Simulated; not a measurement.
# SeRb2Cl6, PBE: a self-consistent calculation at fixed positions

Program: an electronic-structure code (development build), plane waves with its own PAW datasets. The cell is a slab in vacuum. It was generated, and needn't be a real material.

## Input

Lengths are in Å, energies in eV and positions fractional. Keys for the starting density, mixing and convergence are left out.

```yaml
crystal:
  lattice:
    - [7.111691, 0.0, 0.0]
    - [3.569901, -6.171224, 0.0]
    - [0.0, 0.0, 15.041138]
  atoms:
    - { symbol: Se, position: [0.167696, 0.149329, 0.199358] }
    - { symbol: Rb, position: [0.512837, 0.464112, 0.283911] }
    - { symbol: Rb, position: [0.828542, 0.836703, 0.0935] }
    - { symbol: Cl, position: [0.301909, 0.341402, 0.089508] }
    - { symbol: Cl, position: [0.493258, 0.995133, 0.281732] }
    - { symbol: Cl, position: [0.033459, 0.974468, 0.295453] }
    - { symbol: Cl, position: [0.826236, 0.343805, 0.092471] }
    - { symbol: Cl, position: [0.005323, 0.477844, 0.286206] }
    - { symbol: Cl, position: [0.320907, 0.845285, 0.100123] }
kpoints:
  mp_grid: { grid: [3, 3, 1], shift: [0.5, 0.0, 0.0] }
magnetization:
  spin_polarized: false
scf:
  occupations: { method: fermi_dirac, width: 0.0334 }
  lower_state_search: "off"
hamiltonian:
  pseudopotentials: { kind: paw }
  xc: pbe
basis:
  ecutwfc: 420
```

## Result

- Free energy: -18490.3979 eV per cell, -2054.4887 eV per atom (its zero depends on the PAW datasets)
- Energy extrapolated to zero smearing: -18490.3979 eV per cell
- Valence electrons: 76
- k-points at the start of the run: 5
- Spin: not polarised

Electrons near each atom are the smooth valence density's integral over a sphere (radii in Å: Se 1.40, Rb 1.40, Cl 1.28). The spheres may overlap, only waves up to 11 Å⁻¹ are summed, and the values aren't ionic charges.

| Atom | Electrons |
|---|---|
| Se 1 | 14.72 |
| Rb 2 | 7.44 |
| Rb 3 | 7.43 |
| Cl 4 | 6.12 |
| Cl 5 | 6.17 |
| Cl 6 | 6.16 |
| Cl 7 | 6.12 |
| Cl 8 | 6.18 |
| Cl 9 | 6.17 |

Long-wave Fourier components of the smooth valence density, as the integral over the cell of the density times exp(-iG·r), in electrons:

| h k l | d, Å | Re | Im |
|---|---|---|---|
| 0 0 1 | 15.041 | 22.5 | -59.4 |
| 0 0 2 | 7.521 | -25.4 | -21.6 |
| 0 1 0 | 6.171 | 7.76 | -11.8 |
| 1 1 0 | 6.168 | -6.17 | -12.9 |
| 1 0 0 | 6.156 | 7.47 | -13.0 |
| 0 1 1 | 5.709 | -8.39 | -10.0 |
| 0 1 -1 | 5.709 | 13.7 | 4.37 |
| 1 1 1 | 5.707 | -15.9 | 1.67 |
| 1 1 -1 | 5.707 | 8.79 | -8.55 |
| 1 0 1 | 5.697 | -9.21 | -9.12 |
| 1 0 -1 | 5.697 | 15.4 | 3.06 |
| 0 0 3 | 5.014 | -0.90 | 2.73 |
| 0 1 2 | 4.771 | -10.3 | 4.20 |
| 0 1 -2 | 4.771 | -0.59 | 14.1 |

This state isn't known to be the ground state.
